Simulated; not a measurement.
# ZnNi4, PBE: a self-consistent calculation at fixed positions

Program: an electronic-structure code (development build), plane waves with its own PAW datasets. The cell is a known structure type with other elements put in, at an estimated volume. It was generated, and needn't be a real material.

## Input

Lengths are in Å, energies in eV and positions fractional. Keys for the starting density, mixing and convergence are left out.

```yaml
crystal:
  lattice:
    - [0.0, 0.0, 3.560285]
    - [2.857019, -2.857019, 1.780143]
    - [2.857019, 2.857019, -1.780143]
  atoms:
    - { symbol: Zn, position: [0.0, 0.0, 0.0] }
    - { symbol: Ni, position: [0.4, 0.8, 0.6] }
    - { symbol: Ni, position: [0.2, 0.4, 0.8] }
    - { symbol: Ni, position: [0.6, 0.2, 0.4] }
    - { symbol: Ni, position: [0.8, 0.6, 0.2] }
kpoints:
  mp_grid: { grid: [6, 5, 5], shift: [0.0, 0.5, 0.5] }
magnetization:
  spin_polarized: false
scf:
  occupations: { method: gaussian, width: 0.057 }
  lower_state_search: "off"
hamiltonian:
  pseudopotentials: { kind: paw }
  xc: pbe
basis:
  ecutwfc: 420
```

## Result

- Free energy: -26678.2941 eV per cell, -5335.6588 eV per atom (its zero depends on the PAW datasets)
- Energy extrapolated to zero smearing: -26678.2828 eV per cell
- Valence electrons: 84
- k-points at the start of the run: 76
- Spin: not polarised

Electrons near each atom are the smooth valence density's integral over a sphere (radii in Å: Zn 1.40, Ni 1.38). The spheres may overlap, only waves up to 11 Å⁻¹ are summed, and the values aren't ionic charges.

| Atom | Electrons |
|---|---|
| Zn 1 | 11.73 |
| Ni 2 | 17.82 |
| Ni 3 | 17.82 |
| Ni 4 | 17.82 |
| Ni 5 | 17.82 |

Long-wave Fourier components of the smooth valence density, as its integral over the cell times exp(-iG·r), in electrons:

| h k l | d, Å | Re | Im |
|---|---|---|---|
| 0 0 1 | 4.040 | -5.59 | 0.00 |
| 0 1 0 | 4.040 | -5.59 | 0.00 |
| 1 0 0 | 3.022 | -5.19 | 0.00 |
| 1 0 -1 | 3.022 | -5.19 | 0.00 |
| 1 1 0 | 3.022 | -5.19 | 0.00 |
| 1 1 -1 | 3.022 | -5.19 | 0.00 |
| 0 1 -1 | 2.857 | -5.09 | 0.00 |
| 0 1 1 | 2.857 | -5.09 | 0.00 |
| 1 0 1 | 2.076 | 49.6 | 0.00 |
| 1 -1 0 | 2.076 | -4.23 | 0.00 |
| 1 0 -2 | 2.076 | -4.23 | 0.00 |
| 1 1 -2 | 2.076 | 49.6 | 0.00 |
| 1 1 1 | 2.076 | -4.23 | 0.00 |
| 1 2 0 | 2.076 | 49.6 | 0.00 |

This state isn't known to be the ground state.
